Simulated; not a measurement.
# Se4S8Ir8, a composed functional: a self-consistent calculation at fixed positions

Program: an electronic-structure code (development build), plane waves with its own PAW datasets. The cell is a crystal's, with a point defect. It was generated, and needn't be a real material.

## Input

Lengths are in Å, energies in eV and positions fractional. Keys for the starting density, mixing and convergence are left out.

```yaml
crystal:
  lattice:
    - [5.752184, 3.344707, -0.019152]
    - [-3.808682, 6.644196, 0.002785]
    - [-0.018291, -0.007697, 6.832041]
  atoms:
    - { symbol: Se, position: [0.995527, 0.004168, 0.984613] }
    - { symbol: Se, position: [0.99628, 0.503394, 0.024882] }
    - { symbol: Se, position: [0.492776, 0.742682, 0.987931] }
    - { symbol: Se, position: [0.485079, 0.2566, 0.994021] }
    - { symbol: S, position: [0.17409, 0.251106, 0.639008] }
    - { symbol: S, position: [0.157037, 0.736655, 0.619141] }
    - { symbol: S, position: [0.678764, 0.010057, 0.629102] }
    - { symbol: S, position: [0.682061, 0.496399, 0.61929] }
    - { symbol: Ir, position: [0.341187, 0.51168, 0.382275] }
    - { symbol: S, position: [0.339195, 0.987266, 0.384272] }
    - { symbol: S, position: [0.827181, 0.235293, 0.381641] }
    - { symbol: S, position: [0.823879, 0.741534, 0.388699] }
    - { symbol: Ir, position: [0.162283, 0.25425, 0.290049] }
    - { symbol: Ir, position: [0.165572, 0.740199, 0.286395] }
    - { symbol: Ir, position: [0.652284, 0.987239, 0.277398] }
    - { symbol: Ir, position: [0.663072, 0.50092, 0.294897] }
    - { symbol: S, position: [0.338174, 0.50097, 0.710872] }
    - { symbol: Ir, position: [0.340803, 0.998671, 0.711894] }
    - { symbol: Ir, position: [0.856704, 0.249393, 0.704405] }
    - { symbol: Ir, position: [0.821752, 0.754679, 0.707139] }
kpoints:
  mp_grid: { grid: [3, 3, 3], shift: [0.5, 0.5, 0.5] }
magnetization:
  spin_polarized: false
scf:
  occupations: { method: fermi_dirac }
hamiltonian:
  pseudopotentials: { kind: paw }
  xc: { exchange: { pbe: 0.62, rpw86: 0.38 }, correlation: pbesol }
basis:
  ecutwfc: 420
```

## Result

- Free energy: -125060.1018 eV per cell, -6253.0051 eV per atom (its zero depends on the PAW datasets)
- Energy extrapolated to zero smearing: -125059.8620 eV per cell
- Valence electrons: 248
- k-points at the start of the run: 14
- Spin: not polarised

Electrons near each atom are the smooth valence density's integral over a sphere (radii in Å: Se 1.40, S 1.32, Ir 1.40). The spheres may overlap, only waves up to 11 Å⁻¹ are summed, and the values aren't ionic charges.

| Atom | Electrons |
|---|---|
| Se 1 | 14.83 |
| Se 2 | 14.85 |
| Se 3 | 14.84 |
| Se 4 | 14.80 |
| S 5 | 5.91 |
| S 6 | 5.77 |
| S 7 | 5.92 |
| S 8 | 5.90 |
| Ir 9 | 16.87 |
| S 10 | 5.91 |
| S 11 | 5.86 |
| S 12 | 6.02 |
| Ir 13 | 16.11 |
| Ir 14 | 16.47 |
| Ir 15 | 16.17 |
| Ir 16 | 16.52 |
| S 17 | 5.61 |
| Ir 18 | 16.20 |
| Ir 19 | 16.48 |
| Ir 20 | 16.40 |

Long-wave Fourier components of the smooth valence density, as its integral over the cell times exp(-iG·r), in electrons:

| h k l | d, Å | Re | Im |
|---|---|---|---|
| 0 1 0 | 7.658 | -2.42 | 2.46 |
| 0 0 1 | 6.832 | -5.37 | -15.2 |
| 1 0 0 | 6.654 | -1.22 | -1.03 |
| 0 1 1 | 5.100 | 7.64 | 19.1 |
| 0 1 -1 | 5.096 | 3.62 | -21.2 |
| 1 1 0 | 5.038 | -2.09 | -2.50 |
| 1 -1 0 | 5.008 | 1.55 | 5.42 |
| 1 0 -1 | 4.780 | 14.9 | -6.00 |
| 1 0 1 | 4.753 | -11.0 | 9.04 |
| 1 1 -1 | 4.062 | -16.0 | 3.24 |
| 1 -1 -1 | 4.048 | -11.4 | -2.02 |
| 1 1 1 | 4.047 | 10.8 | -6.61 |
| 1 -1 1 | 4.029 | 10.2 | -5.41 |
| 0 2 0 | 3.829 | -0.07 | -2.62 |

This state isn't known to be the ground state.
